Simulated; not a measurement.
# Cu2F4, a composed functional: a self-consistent calculation at fixed positions

Program: an electronic-structure code (development build), plane waves with its own PAW datasets. The cell is a known structure type with other elements put in, at an estimated volume. It was generated, and needn't be a real material.

## Input

Lengths are in Å, energies in eV and positions fractional. Keys for the starting density, mixing and convergence are left out.

```yaml
crystal:
  lattice:
    - [4.80589, 0.0, 0.0]
    - [0.0, 4.80589, 0.0]
    - [0.0, 0.0, 3.256847]
  atoms:
    - { symbol: Cu, position: [0.0, 0.0, 0.0], spin: 1.0 }
    - { symbol: Cu, position: [0.5, 0.5, 0.5], spin: -1.0 }
    - { symbol: F, position: [0.30346, 0.30346, 0.0] }
    - { symbol: F, position: [0.19654, 0.80346, 0.5] }
    - { symbol: F, position: [0.69654, 0.69654, 0.0] }
    - { symbol: F, position: [0.80346, 0.19654, 0.5] }
kpoints:
  mp_grid: { grid: [4, 4, 6], shift: [0, 0, 0] }
magnetization:
  spin_polarized: true
scf:
  occupations: { method: fermi_dirac, width: 0.019 }
hamiltonian:
  pseudopotentials: { kind: paw }
  xc:
    exchange: hjs_pbesol
    correlation: pbesol
    exx: { coeff: 0.228, omega: 0.195 }
basis:
  ecutwfc: 420
```

## Result

- Free energy: -16402.9514 eV per cell, -2733.8252 eV per atom (its zero depends on the PAW datasets)
- Energy extrapolated to zero smearing: -16402.9514 eV per cell
- Valence electrons: 66
- k-points at the start of the run: 28
- Spin: collinear
- Total spin moment of the cell: about 0.0 μB

Electrons near each atom are the smooth valence density's integral over a sphere (radii in Å: Cu 1.40, F 0.96). The spheres may overlap, only waves up to 11 Å⁻¹ are summed, and the values aren't ionic charges. The spin moments are the program's own, from other spheres that don't overlap.

| Atom | Electrons | Spin moment, μB |
|---|---|---|
| Cu 1 | 18.23 | 0.85 |
| Cu 2 | 18.23 | -0.85 |
| F 3 | 6.73 | 0.02 |
| F 4 | 6.73 | -0.02 |
| F 5 | 6.73 | 0.02 |
| F 6 | 6.73 | -0.02 |

Long-wave Fourier components of the smooth valence density, as its integral over the cell times exp(-iG·r), in electrons:

| h k l | d, Å | Re | Im |
|---|---|---|---|
| 1 1 0 | 3.398 | 32.5 | 0.00 |
| 1 -1 0 | 3.398 | 32.5 | 0.00 |
| 0 1 1 | 2.696 | 20.5 | 0.00 |
| 0 1 -1 | 2.696 | 20.5 | 0.00 |
| 1 0 1 | 2.696 | 20.5 | 0.00 |
| 1 0 -1 | 2.696 | 20.5 | 0.00 |
| 0 2 0 | 2.403 | 10.9 | 0.00 |
| 2 0 0 | 2.403 | 10.9 | 0.00 |
| 1 1 1 | 2.351 | -16.6 | 0.00 |
| 1 1 -1 | 2.351 | -16.6 | 0.00 |
| 1 -1 1 | 2.351 | 16.6 | 0.00 |
| 1 -1 -1 | 2.351 | 16.6 | 0.00 |
| 1 2 0 | 2.149 | 10.2 | 0.00 |
| 1 -2 0 | 2.149 | -10.2 | 0.00 |

This state isn't known to be the ground state.
